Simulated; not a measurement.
# As2Cd2Br2S4, a composed functional: a self-consistent calculation at fixed positions

Program: an electronic-structure code (development build), plane waves with its own PAW datasets. The cell is a known structure type with other elements put in, then strained and with its atoms displaced. It was generated, and needn't be a real material.

## Input

Lengths are in Å, energies in eV and positions fractional. Keys for the starting density, mixing and convergence are left out.

```yaml
crystal:
  lattice:
    - [-0.146758, 3.861557, -0.051286]
    - [6.164776, -2.172289, 0.120326]
    - [0.03485, 0.119032, -9.205054]
  atoms:
    - { symbol: As, position: [0.286721, 0.533894, 0.315728] }
    - { symbol: As, position: [0.605308, 0.350353, 0.674696] }
    - { symbol: Cd, position: [0.974027, 0.972842, 0.014498] }
    - { symbol: Cd, position: [0.972723, 0.020965, 0.484789] }
    - { symbol: Br, position: [0.342901, 0.728081, 0.908206] }
    - { symbol: Br, position: [0.579687, 0.225628, 0.078643] }
    - { symbol: S, position: [0.374981, 0.729415, 0.595569] }
    - { symbol: S, position: [0.598799, 0.322055, 0.442129] }
    - { symbol: S, position: [0.896203, 0.826489, 0.25721] }
    - { symbol: S, position: [0.051642, 0.163833, 0.756895] }
kpoints:
  mp_grid: { grid: [5, 3, 2], shift: [0.5, 0.0, 0.5] }
magnetization:
  spin_polarized: false
scf:
  occupations: { method: fermi_dirac, width: 0.0138 }
  lower_state_search: "off"
hamiltonian:
  pseudopotentials: { kind: paw }
  xc: { exchange: { rpw86: 0.75, slater: 0.25 }, correlation: pbe }
basis:
  ecutwfc: 420
```

## Result

- Free energy: -35341.4476 eV per cell, -3534.1448 eV per atom (its zero depends on the PAW datasets)
- Energy extrapolated to zero smearing: -35341.4476 eV per cell
- Valence electrons: 108
- k-points at the start of the run: 15
- Spin: not polarised

Electrons near each atom are the smooth valence density's integral over a sphere (radii in Å: As 1.40, Cd 1.40, Br 1.40, S 1.32). The spheres may overlap, only waves up to 11 Å⁻¹ are summed, and the values aren't ionic charges.

| Atom | Electrons |
|---|---|
| As 1 | 13.65 |
| As 2 | 14.20 |
| Cd 3 | 18.98 |
| Cd 4 | 18.84 |
| Br 5 | 6.12 |
| Br 6 | 6.19 |
| S 7 | 5.09 |
| S 8 | 5.53 |
| S 9 | 5.36 |
| S 10 | 5.44 |

Long-wave Fourier components of the smooth valence density, as its integral over the cell times exp(-iG·r), in electrons:

| h k l | d, Å | Re | Im |
|---|---|---|---|
| 0 0 1 | 9.202 | -10.8 | -2.25 |
| 0 1 0 | 6.078 | 16.5 | -6.45 |
| 0 1 -1 | 5.096 | 0.39 | 6.85 |
| 0 1 1 | 5.048 | 20.8 | 9.40 |
| 0 0 2 | 4.601 | 17.9 | -0.88 |
| 1 -1 0 | 3.757 | 27.4 | 3.95 |
| 0 1 -2 | 3.687 | 45.6 | 6.34 |
| 0 1 2 | 3.651 | 26.2 | -1.18 |
| 1 0 0 | 3.593 | 13.6 | 0.23 |
| 1 -1 1 | 3.512 | 9.84 | -8.33 |
| 1 -1 -1 | 3.445 | -12.7 | 1.49 |
| 1 0 1 | 3.370 | -3.04 | -7.21 |
| 1 0 -1 | 3.324 | 12.4 | 7.34 |
| 0 0 3 | 3.067 | 18.7 | -5.62 |

This state isn't known to be the ground state.
